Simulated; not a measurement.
# N4Ag2Cr2, LDA +U: a self-consistent calculation at fixed positions

Program: an electronic-structure code (development build), plane waves with its own PAW datasets. The cell is a known structure type with other elements put in, at an estimated volume. It was generated, and needn't be a real material.

## Input

Lengths are in Å, energies in eV and positions fractional. Keys for the starting density, mixing and convergence are left out.

```yaml
crystal:
  lattice:
    - [0.0, 5.16249032, 0.0]
    - [-1.49028281, 0.86041873, 6.15470736]
    - [1.49028281, 0.86041873, 6.15470736]
  atoms:
    - { symbol: "N", position: [0.4375, 0.6875, 0.6875] }
    - { symbol: "N", position: [0.9375, 0.1875, 0.1875] }
    - { symbol: "N", position: [0.0625, 0.8125, 0.8125] }
    - { symbol: "N", position: [0.5625, 0.3125, 0.3125] }
    - { symbol: Ag, position: [0.0, 0.0, 0.0] }
    - { symbol: Ag, position: [0.5, 0.5, 0.5] }
    - { symbol: Cr, position: [0.25, 0.25, 0.25], spin: 3.0 }
    - { symbol: Cr, position: [0.75, 0.75, 0.75], spin: 3.0 }
kpoints:
  mp_grid: { grid: [4, 6, 6], shift: [0.5, 0.5, 0.5] }
magnetization:
  spin_polarized: true
scf:
  occupations: { method: gaussian, width: 0.1925 }
hamiltonian:
  pseudopotentials: { kind: paw }
  xc: lda
  hubbard:
    projectors: all-electron-ortho-atomic
    sites:
      - { species: Cr, l: d, u_eff: 2.99 }
      - { species: "N", l: p, u_eff: 0.0 }
    v: [{ species: [Cr, "N"], l: [d, p], v: 0.48, r_cut: 2.262 }]
basis:
  ecutwfc: 420
```

## Result

- Free energy: -23049.4284 eV per cell, -2881.1785 eV per atom (its zero depends on the PAW datasets)
- Energy extrapolated to zero smearing: -23049.3950 eV per cell
- Valence electrons: 86
- k-points at the start of the run: 42
- Spin: collinear
- Total spin moment of the cell: about 2.0 μB

Electrons near each atom are the smooth valence density's integral over a sphere (radii in Å: N 1.02, Ag 1.40, Cr 1.40). The spheres may overlap, only waves up to 11 Å⁻¹ are summed, and the values aren't ionic charges. The spin moments are the program's own, from other spheres that don't overlap.

| Atom | Electrons | Spin moment, μB |
|---|---|---|
| N 1 | 4.94 | -0.36 |
| N 2 | 4.94 | -0.36 |
| N 3 | 4.94 | -0.36 |
| N 4 | 4.94 | -0.36 |
| Ag 5 | 17.97 | -0.03 |
| Ag 6 | 17.97 | -0.03 |
| Cr 7 | 15.24 | 1.50 |
| Cr 8 | 15.24 | 1.50 |

Long-wave Fourier components of the smooth valence density, as its integral over the cell times exp(-iG·r), in electrons:

| h k l | d, Å | Re | Im |
|---|---|---|---|
| 0 1 1 | 6.155 | -3.76 | 0.00 |
| 0 2 2 | 3.077 | 44.5 | 0.00 |
| 1 0 1 | 2.556 | 13.7 | 0.00 |
| 1 1 0 | 2.556 | 13.7 | 0.00 |
| 2 0 0 | 2.556 | 13.7 | 0.00 |
| 2 1 1 | 2.486 | 37.6 | 0.00 |
| 1 0 -1 | 2.486 | 37.6 | 0.00 |
| 1 -1 0 | 2.486 | 37.6 | 0.00 |
| 1 1 2 | 2.253 | 24.3 | 0.00 |
| 1 2 1 | 2.253 | 24.3 | 0.00 |
| 2 -1 -1 | 2.253 | 24.3 | 0.00 |
| 2 2 2 | 2.116 | -2.28 | 0.00 |
| 1 -2 -1 | 2.116 | -2.28 | 0.00 |
| 1 -1 -2 | 2.116 | -2.28 | 0.00 |

This state isn't known to be the ground state.
